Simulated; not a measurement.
# Sn2HfZrPd2, PBE: a self-consistent calculation at fixed positions

Program: an electronic-structure code (development build), plane waves with its own PAW datasets. The cell is a crystal's, with a point defect. It was generated, and needn't be a real material.

## Input

Lengths are in Å, energies in eV and positions fractional. Keys for the starting density, mixing and convergence are left out.

```yaml
crystal:
  lattice:
    - [-3.067986, 6.198235, 3.100639]
    - [3.035105, 0.007555, 3.052648]
    - [3.056937, 3.100731, -0.014276]
  atoms:
    - { symbol: Sn, position: [0.273171, 0.718007, 0.498551] }
    - { symbol: Sn, position: [0.760771, 0.223709, 0.512481] }
    - { symbol: Hf, position: [0.996498, 0.032134, 0.022495] }
    - { symbol: Zr, position: [0.512094, 0.526463, 0.022682] }
    - { symbol: Pd, position: [0.149164, 0.371716, 0.262572] }
    - { symbol: Pd, position: [0.619558, 0.883991, 0.241808] }
kpoints:
  mp_grid: { grid: [3, 5, 5], shift: [0.0, 0.0, 0.5] }
magnetization:
  spin_polarized: false
scf:
  occupations: { method: fermi_dirac, width: 0.0705 }
  lower_state_search: "off"
hamiltonian:
  pseudopotentials: { kind: paw }
  xc: pbe
basis:
  ecutwfc: 420
```

## Result

- Free energy: -45901.8402 eV per cell, -7650.3067 eV per atom (its zero depends on the PAW datasets)
- Energy extrapolated to zero smearing: -45901.8388 eV per cell
- Valence electrons: 102
- k-points at the start of the run: 38
- Spin: not polarised

Electrons near each atom are the smooth valence density's integral over a sphere (radii in Å: Sn 1.40, Hf 1.40, Zr 1.40, Pd 1.40). The spheres may overlap, only waves up to 11 Å⁻¹ are summed, and the values aren't ionic charges.

| Atom | Electrons |
|---|---|
| Sn 1 | 12.69 |
| Sn 2 | 12.61 |
| Hf 3 | 24.03 |
| Zr 4 | 10.35 |
| Pd 5 | 17.78 |
| Pd 6 | 17.93 |

Long-wave Fourier components of the smooth valence density, as its integral over the cell times exp(-iG·r), in electrons:

| h k l | d, Å | Re | Im |
|---|---|---|---|
| 1 0 0 | 7.133 | 10.3 | -0.66 |
| 1 0 1 | 3.731 | 9.41 | 2.50 |
| 0 1 0 | 3.689 | 12.3 | -3.53 |
| 0 1 1 | 3.680 | 13.1 | -3.67 |
| 2 0 0 | 3.567 | 4.90 | -21.9 |
| 0 0 1 | 3.563 | 6.99 | -29.3 |
| 1 1 1 | 3.541 | 8.35 | 16.4 |
| 1 -1 0 | 3.530 | 8.91 | 36.1 |
| 2 0 1 | 3.098 | 16.9 | -4.60 |
| 1 1 0 | 3.072 | 16.2 | -1.54 |
| 1 -1 -1 | 3.054 | 14.6 | 4.16 |
| 2 1 1 | 2.829 | 14.0 | -6.28 |
| 1 0 -1 | 2.829 | 12.6 | 1.77 |
| 2 -1 0 | 2.813 | 15.1 | -0.41 |

This state isn't known to be the ground state.
